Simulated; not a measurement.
# TbAl2Ge2, PBEsol with spin-orbit coupling: a self-consistent calculation at fixed positions

Program: an electronic-structure code (development build), plane waves with its own PAW datasets. The cell is strained, with displaced atoms. It was generated, and needn't be a real material.

## Input

Lengths are in Å, energies in eV and positions fractional. Keys for the starting density, mixing and convergence are left out.

```yaml
crystal:
  lattice:
    - [4.285719, 0.000587, -0.000649]
    - [-2.142351, 3.709099, 0.001307]
    - [-0.00102, 0.001783, 6.730711]
  atoms:
    - { symbol: Tb, position: [0.022898, 0.99609, 0.991286], spin: 6, spin_axis: [1.0, 0.00014, -0.00015] }
    - { symbol: Al, position: [0.349904, 0.666175, 0.653888] }
    - { symbol: Al, position: [0.655576, 0.331854, 0.358338] }
    - { symbol: Ge, position: [0.307092, 0.64667, 0.248882] }
    - { symbol: Ge, position: [0.6636, 0.342216, 0.750994] }
kpoints:
  mp_grid: { grid: [5, 5, 3], shift: [0.0, 0.0, 0.0] }
magnetization:
  noncollinear: true
  spin_orbit: true
scf:
  occupations: { method: fermi_dirac }
hamiltonian:
  pseudopotentials: { kind: paw_fr }
  xc: pbesol
basis:
  ecutwfc: 420
```

## Result

- Free energy: -19406.5607 eV per cell, -3881.3121 eV per atom (its zero depends on the PAW datasets)
- Energy extrapolated to zero smearing: -19406.4417 eV per cell
- Valence electrons: 53
- k-points at the start of the run: 75
- Spin: spinor wavefunctions
- Total spin moment of the cell: about (4.9, 2.7, 0.9) μB

Electrons near each atom are the smooth valence density's integral over a sphere (radii in Å: Tb 1.40, Al 1.40, Ge 1.40). The spheres may overlap, only waves up to 11 Å⁻¹ are summed, and the values aren't ionic charges. The spin moments are the program's own, under a smooth weight round each atom that overlaps its neighbours', so an atom can show some of a neighbour's spin and they needn't add up to the total.

| Atom | Electrons | Spin moment (x, y, z), μB |
|---|---|---|
| Tb 1 | 16.78 | 4.73, 2.60, 0.83 |
| Al 2 | 2.07 | -0.01, 0.00, 0.00 |
| Al 3 | 2.06 | -0.01, 0.00, 0.00 |
| Ge 4 | 13.14 | -0.01, 0.00, 0.00 |
| Ge 5 | 13.21 | -0.01, 0.00, 0.00 |

Long-wave Fourier components of the smooth valence density, as the integral over the cell of the density times exp(-iG·r), in electrons:

| h k l | d, Å | Re | Im |
|---|---|---|---|
| 0 0 1 | 6.731 | 14.3 | 1.02 |
| 1 0 0 | 3.711 | 2.66 | -2.79 |
| 1 -1 0 | 3.711 | 1.82 | -2.84 |
| 0 1 0 | 3.709 | -0.15 | -0.12 |
| 0 0 2 | 3.365 | -8.68 | 1.40 |
| 1 -1 -1 | 3.250 | -4.66 | -3.72 |
| 1 0 1 | 3.250 | -4.83 | -2.88 |
| 1 0 -1 | 3.250 | 29.7 | -0.76 |
| 0 1 1 | 3.249 | 28.1 | 1.57 |
| 1 -1 1 | 3.249 | 29.2 | -0.33 |
| 0 1 -1 | 3.248 | -3.19 | -0.88 |
| 1 -1 -2 | 2.494 | 17.4 | -2.24 |
| 0 1 2 | 2.493 | 20.0 | 1.66 |
| 1 0 2 | 2.493 | 17.0 | 0.37 |

This state isn't known to be the ground state. An open f shell has many self-consistent states, and a run often ends in a higher one.
